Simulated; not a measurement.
# Mg16S15, r2SCAN: a self-consistent calculation at fixed positions

Program: an electronic-structure code (development build), plane waves with its own PAW datasets. The cell is a crystal's, with a point defect. It was generated, and needn't be a real material.

## Input

Lengths are in Å, energies in eV and positions fractional. Keys for the starting density, mixing and convergence are left out.

```yaml
crystal:
  lattice:
    - [-5.16585933, 5.16585933, 5.16585933]
    - [5.16585933, -5.16585933, 5.16585933]
    - [5.16585933, 5.16585933, -5.16585933]
  atoms:
    - { symbol: Mg, position: [0.0, 0.0, 0.0], spin: 0.1667 }
    - { symbol: Mg, position: [0.0, 0.25, 0.75], spin: 0.1667 }
    - { symbol: Mg, position: [0.0, 0.5, 0.5] }
    - { symbol: Mg, position: [0.0, 0.75, 0.25] }
    - { symbol: Mg, position: [0.25, 0.0, 0.75], spin: 0.1667 }
    - { symbol: Mg, position: [0.25, 0.25, 0.5] }
    - { symbol: Mg, position: [0.25, 0.5, 0.25], spin: 0.1667 }
    - { symbol: Mg, position: [0.25, 0.75, 0.0] }
    - { symbol: Mg, position: [0.5, 0.0, 0.5] }
    - { symbol: Mg, position: [0.5, 0.25, 0.25], spin: 0.1667 }
    - { symbol: Mg, position: [0.5, 0.5, 0.0], spin: 0.1667 }
    - { symbol: Mg, position: [0.5, 0.75, 0.75] }
    - { symbol: Mg, position: [0.75, 0.0, 0.25] }
    - { symbol: Mg, position: [0.75, 0.25, 0.0] }
    - { symbol: Mg, position: [0.75, 0.5, 0.75] }
    - { symbol: Mg, position: [0.75, 0.75, 0.5] }
    - { symbol: S, position: [0.5, 0.5, 0.5] }
    - { symbol: S, position: [0.5, 0.75, 0.25] }
    - { symbol: S, position: [0.5, 0.0, 0.0] }
    - { symbol: S, position: [0.5, 0.25, 0.75] }
    - { symbol: S, position: [0.75, 0.5, 0.25] }
    - { symbol: S, position: [0.75, 0.75, 0.0] }
    - { symbol: S, position: [0.75, 0.0, 0.75] }
    - { symbol: S, position: [0.75, 0.25, 0.5] }
    - { symbol: S, position: [0.0, 0.5, 0.0] }
    - { symbol: S, position: [0.0, 0.75, 0.75] }
    - { symbol: S, position: [0.0, 0.0, 0.5] }
    - { symbol: S, position: [0.0, 0.25, 0.25] }
    - { symbol: S, position: [0.25, 0.5, 0.75] }
    - { symbol: S, position: [0.25, 0.75, 0.5] }
    - { symbol: S, position: [0.25, 0.0, 0.25] }
kpoints:
  mp_grid: { grid: [3, 3, 3], shift: [0.5, 0.5, 0.5] }
magnetization:
  spin_polarized: true
scf:
  occupations: { method: fermi_dirac }
hamiltonian:
  pseudopotentials: { kind: paw }
  xc: r2scan
basis:
  ecutwfc: 500
total_charge: 1
```

## Result

- Free energy: -44466.7373 eV per cell, -1434.4109 eV per atom (its zero depends on the PAW datasets)
- Energy extrapolated to zero smearing: -44466.7359 eV per cell
- Valence electrons: 249
- k-points at the start of the run: 4
- Spin: collinear

Electrons near each atom are the smooth valence density's integral over a sphere (radii in Å: Mg 1.40, S 1.32). The spheres may overlap, only waves up to 11 Å⁻¹ are summed, and the values aren't ionic charges. The spin moments are the program's own, from other spheres that don't overlap.

| Atom | Electrons | Spin moment, μB |
|---|---|---|
| Mg 1 | 8.89 | 0.01 |
| Mg 2 | 8.89 | 0.01 |
| Mg 3 | 8.95 | 0.00 |
| Mg 4 | 8.95 | 0.00 |
| Mg 5 | 8.89 | 0.01 |
| Mg 6 | 8.96 | 0.00 |
| Mg 7 | 8.89 | 0.01 |
| Mg 8 | 8.96 | 0.00 |
| Mg 9 | 8.95 | 0.00 |
| Mg 10 | 8.89 | 0.01 |
| Mg 11 | 8.89 | 0.01 |
| Mg 12 | 8.95 | 0.00 |
| Mg 13 | 8.95 | 0.00 |
| Mg 14 | 8.96 | 0.00 |
| Mg 15 | 8.95 | 0.00 |
| Mg 16 | 8.96 | 0.00 |
| S 17 | 5.51 | 0.01 |
| S 18 | 5.51 | 0.01 |
| S 19 | 5.51 | 0.01 |
| S 20 | 5.51 | 0.01 |
| S 21 | 5.51 | 0.01 |
| S 22 | 5.52 | 0.01 |
| S 23 | 5.51 | 0.01 |
| S 24 | 5.52 | 0.01 |
| S 25 | 5.51 | 0.01 |
| S 26 | 5.51 | 0.01 |
| S 27 | 5.51 | 0.01 |
| S 28 | 5.51 | 0.01 |
| S 29 | 5.51 | 0.01 |
| S 30 | 5.52 | 0.01 |
| S 31 | 5.51 | 0.01 |

Long-wave Fourier components of the smooth valence density, as its integral over the cell times exp(-iG·r), in electrons:

| h k l | d, Å | Re | Im |
|---|---|---|---|
| 0 0 1 | 7.306 | -5.39 | 0.00 |
| 0 1 0 | 7.306 | 0.00 | 5.39 |
| 0 1 -1 | 7.306 | 0.00 | 5.39 |
| 1 0 0 | 7.306 | 0.00 | 5.39 |
| 1 0 -1 | 7.306 | 0.00 | 5.39 |
| 1 -1 0 | 7.306 | -5.39 | 0.00 |
| 1 1 -1 | 5.166 | 4.74 | 0.00 |
| 1 -1 1 | 5.166 | -4.74 | 0.00 |
| 1 -1 -1 | 5.166 | -4.74 | 0.00 |
| 0 2 -1 | 4.218 | 4.17 | 0.00 |
| 1 1 0 | 4.218 | 4.17 | 0.00 |
| 1 1 -2 | 4.218 | 4.17 | 0.00 |
| 2 0 -1 | 4.218 | 4.17 | 0.00 |
| 0 1 1 | 4.218 | 0.00 | 4.17 |

This state isn't known to be the ground state.
